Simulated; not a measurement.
# Cu3SbSe4, r2SCAN: a self-consistent calculation at fixed positions

Program: an electronic-structure code (development build), plane waves with its own PAW datasets. The cell is a slab in vacuum. It was generated, and needn't be a real material.

## Input

Lengths are in Å, energies in eV and positions fractional. Keys for the starting density, mixing and convergence are left out.

```yaml
crystal:
  lattice:
    - [5.632707, 0.0, 0.0]
    - [2.435607, -6.405511, 0.0]
    - [0.0, 0.0, 21.25646168]
  atoms:
    - { symbol: Cu, position: [0.28907, 0.423276, 0.6001216], spin: 1.0 }
    - { symbol: Sb, position: [0.886573, 0.149801, 0.47511438] }
    - { symbol: Se, position: [0.579256, 0.313908, 0.39987841] }
    - { symbol: Se, position: [0.293367, 0.84913, 0.45704158] }
    - { symbol: Se, position: [0.025365, 0.483743, 0.51104707] }
    - { symbol: Se, position: [0.663548, 0.098388, 0.57575665] }
    - { symbol: Cu, position: [0.599088, 0.788008, 0.53878821], spin: 1.0 }
    - { symbol: Cu, position: [0.18876, 0.558089, 0.43352428], spin: 1.0 }
kpoints:
  mp_grid: { grid: [4, 3, 1], shift: [0.5, 0.5, 0.0] }
magnetization:
  spin_polarized: true
scf:
  occupations: { method: fermi_dirac }
hamiltonian:
  pseudopotentials: { kind: paw }
  xc: r2scan
efield:
  axis: 3
  dipole_correction: true
  amplitude: 0.166
basis:
  ecutwfc: 500
```

## Result

- Free energy: -48302.7759 eV per cell, -6037.8470 eV per atom (its zero depends on the PAW datasets)
- Energy extrapolated to zero smearing: -48302.7635 eV per cell
- Valence electrons: 136
- k-points at the start of the run: 6
- Spin: collinear, with every site's spin moment under 0.01 μB

Electrons near each atom are the smooth valence density's integral over a sphere (radii in Å: Cu 1.40, Sb 1.40, Se 1.40). The spheres may overlap, only waves up to 11 Å⁻¹ are summed, and the values aren't ionic charges.

| Atom | Electrons |
|---|---|
| Cu 1 | 18.20 |
| Sb 2 | 13.16 |
| Se 3 | 15.15 |
| Se 4 | 15.10 |
| Se 5 | 15.36 |
| Se 6 | 15.04 |
| Cu 7 | 18.33 |
| Cu 8 | 18.95 |

Long-wave Fourier components of the smooth valence density, as its integral over the cell times exp(-iG·r), in electrons:

| h k l | d, Å | Re | Im |
|---|---|---|---|
| 0 0 1 | 21.256 | -123 | 0.42 |
| 0 0 2 | 10.628 | 90.2 | -0.23 |
| 0 0 3 | 7.085 | -47.4 | -0.99 |
| 0 1 0 | 6.405 | -20.1 | -6.70 |
| 0 1 1 | 6.133 | 17.3 | 5.71 |
| 0 1 -1 | 6.133 | 15.6 | -0.03 |
| 0 1 2 | 5.486 | -8.68 | 1.16 |
| 0 1 -2 | 5.486 | -5.37 | 12.3 |
| 0 0 4 | 5.314 | 8.01 | 3.20 |
| 1 0 0 | 5.265 | -12.1 | -11.5 |
| 1 0 1 | 5.111 | 5.44 | 5.69 |
| 1 0 -1 | 5.111 | 11.1 | 13.4 |
| 1 1 0 | 5.040 | 1.00 | 32.1 |
| 1 1 1 | 4.904 | -4.21 | -41.1 |

This state isn't known to be the ground state.
